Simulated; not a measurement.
# LaHg2O4I, a composed functional: a self-consistent calculation at fixed positions

Program: an electronic-structure code (development build), plane waves with its own PAW datasets. The cell is a known structure type with other elements put in, at an estimated volume, with no exact symmetry. It was generated, and needn't be a real material.

## Input

Lengths are in Å, energies in eV and positions fractional. Keys for the starting density, mixing and convergence are left out.

```yaml
crystal:
  lattice:
    - [3.88133382, 0.00863712, -0.07060678]
    - [0.00863712, 3.96824503, -0.06224818]
    - [-0.17040303, -0.15022837, 9.62500938]
  atoms:
    - { symbol: La, position: [0.957099, 0.975705, 0.982822] }
    - { symbol: Hg, position: [0.476426, 0.469745, 0.738407] }
    - { symbol: Hg, position: [0.510389, 0.502797, 0.268045] }
    - { symbol: O, position: [0.459869, 0.031139, 0.839707] }
    - { symbol: O, position: [0.038719, 0.466124, 0.851319] }
    - { symbol: O, position: [0.485873, 0.98238, 0.144921] }
    - { symbol: O, position: [0.99894, 0.530618, 0.147982] }
    - { symbol: I, position: [0.987584, 0.004349, 0.484213] }
kpoints:
  mp_grid: { grid: [5, 5, 2], shift: [0.5, 0.5, 0.5] }
magnetization:
  spin_polarized: false
scf:
  occupations: { method: gaussian, width: 0.0467 }
  lower_state_search: "off"
hamiltonian:
  pseudopotentials: { kind: paw }
  xc: { exchange: { rpbe: 0.35, slater: 0.65 }, correlation: pbesol }
basis:
  ecutwfc: 420
```

## Result

- Free energy: -42883.4441 eV per cell, -5360.4305 eV per atom (its zero depends on the PAW datasets)
- Energy extrapolated to zero smearing: -42883.4395 eV per cell
- Valence electrons: 92
- k-points at the start of the run: 25
- Spin: not polarised

Electrons near each atom are the smooth valence density's integral over a sphere (radii in Å: La 1.40, Hg 1.40, O 0.95, I 1.40). The spheres may overlap, only waves up to 11 Å⁻¹ are summed, and the values aren't ionic charges.

| Atom | Electrons |
|---|---|
| La 1 | 8.36 |
| Hg 2 | 18.63 |
| Hg 3 | 18.42 |
| O 4 | 5.60 |
| O 5 | 5.60 |
| O 6 | 5.47 |
| O 7 | 5.47 |
| I 8 | 14.96 |

Long-wave Fourier components of the smooth valence density, as its integral over the cell times exp(-iG·r), in electrons:

| h k l | d, Å | Re | Im |
|---|---|---|---|
| 0 0 1 | 9.617 | 3.98 | -0.15 |
| 0 0 2 | 4.808 | -18.6 | 5.12 |
| 0 1 0 | 3.967 | -11.1 | -2.52 |
| 1 0 0 | 3.880 | -11.4 | -1.61 |
| 0 1 -1 | 3.708 | -9.44 | 1.24 |
| 1 0 -1 | 3.643 | -8.09 | -0.29 |
| 0 1 1 | 3.627 | 1.86 | 0.91 |
| 1 0 1 | 3.554 | 1.09 | -1.82 |
| 0 0 3 | 3.206 | -16.2 | -3.43 |
| 0 1 -2 | 3.108 | 36.2 | 1.25 |
| 1 0 -2 | 3.074 | 38.3 | 1.68 |
| 0 1 2 | 3.014 | 40.1 | 4.22 |
| 1 0 2 | 2.968 | 38.8 | 5.71 |
| 1 1 0 | 2.779 | 18.5 | 4.66 |

This state isn't known to be the ground state.
